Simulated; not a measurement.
# NBa2H, r2SCAN: a self-consistent calculation at fixed positions

Program: an electronic-structure code (development build), plane waves with its own PAW datasets. The cell matches entry 4030485 of the Crystallography Open Database, at 1.043 times its volume per atom.

## Input

Lengths are in Å, energies in eV and positions fractional. Keys for the starting density, mixing and convergence are left out.

```yaml
crystal:
  lattice:
    - [4.083099, 0.0, 0.0]
    - [-2.041549, 3.536069, 0.0]
    - [0.0, -2.357376, 6.927881]
  atoms:
    - { symbol: "N", position: [0.5, 0.0, 0.5] }
    - { symbol: Ba, position: [0.24004, 0.48008, 0.72012] }
    - { symbol: Ba, position: [0.75996, 0.51992, 0.27988] }
    - { symbol: H, position: [0.0, 0.0, 0.0] }
kpoints:
  mp_grid: { grid: [5, 5, 3], shift: [0.0, 0.0, 0.0] }
magnetization:
  spin_polarized: false
scf:
  occupations: { method: fermi_dirac, width: 0.0871 }
  lower_state_search: "off"
hamiltonian:
  pseudopotentials: { kind: paw }
  xc: r2scan
basis:
  ecutwfc: 500
```

## Result

- Free energy: -12332.3136 eV per cell, -3083.0784 eV per atom (its zero depends on the PAW datasets)
- Energy extrapolated to zero smearing: -12332.3135 eV per cell
- Valence electrons: 26
- k-points at the start of the run: 24
- Spin: not polarised

Electrons near each atom are the smooth valence density's integral over a sphere (radii in Å: N 1.02, Ba 1.40, H 0.66). The spheres may overlap, only waves up to 11 Å⁻¹ are summed, and the values aren't ionic charges.

| Atom | Electrons |
|---|---|
| N 1 | 4.65 |
| Ba 2 | 7.39 |
| Ba 3 | 7.39 |
| H 4 | 0.61 |

Long-wave Fourier components of the smooth valence density, as its integral over the cell times exp(-iG·r), in electrons:

| h k l | d, Å | Re | Im |
|---|---|---|---|
| 0 0 1 | 6.928 | -6.93 | 0.00 |
| 1 -1 0 | 3.486 | -2.59 | 0.00 |
| 0 1 -1 | 3.486 | -2.59 | 0.00 |
| 1 0 0 | 3.486 | -2.59 | 0.00 |
| 0 0 2 | 3.464 | -3.17 | 0.00 |
| 1 -1 1 | 3.348 | -3.39 | 0.00 |
| 0 1 0 | 3.348 | -3.39 | 0.00 |
| 1 0 -1 | 3.348 | -3.39 | 0.00 |
| 1 -1 -1 | 2.923 | 10.7 | 0.00 |
| 0 1 -2 | 2.923 | 10.7 | 0.00 |
| 1 0 1 | 2.923 | 10.7 | 0.00 |
| 0 1 1 | 2.693 | -0.78 | 0.00 |
| 1 0 -2 | 2.693 | -0.78 | 0.00 |
| 1 -1 2 | 2.693 | -0.78 | 0.00 |

This state isn't known to be the ground state.
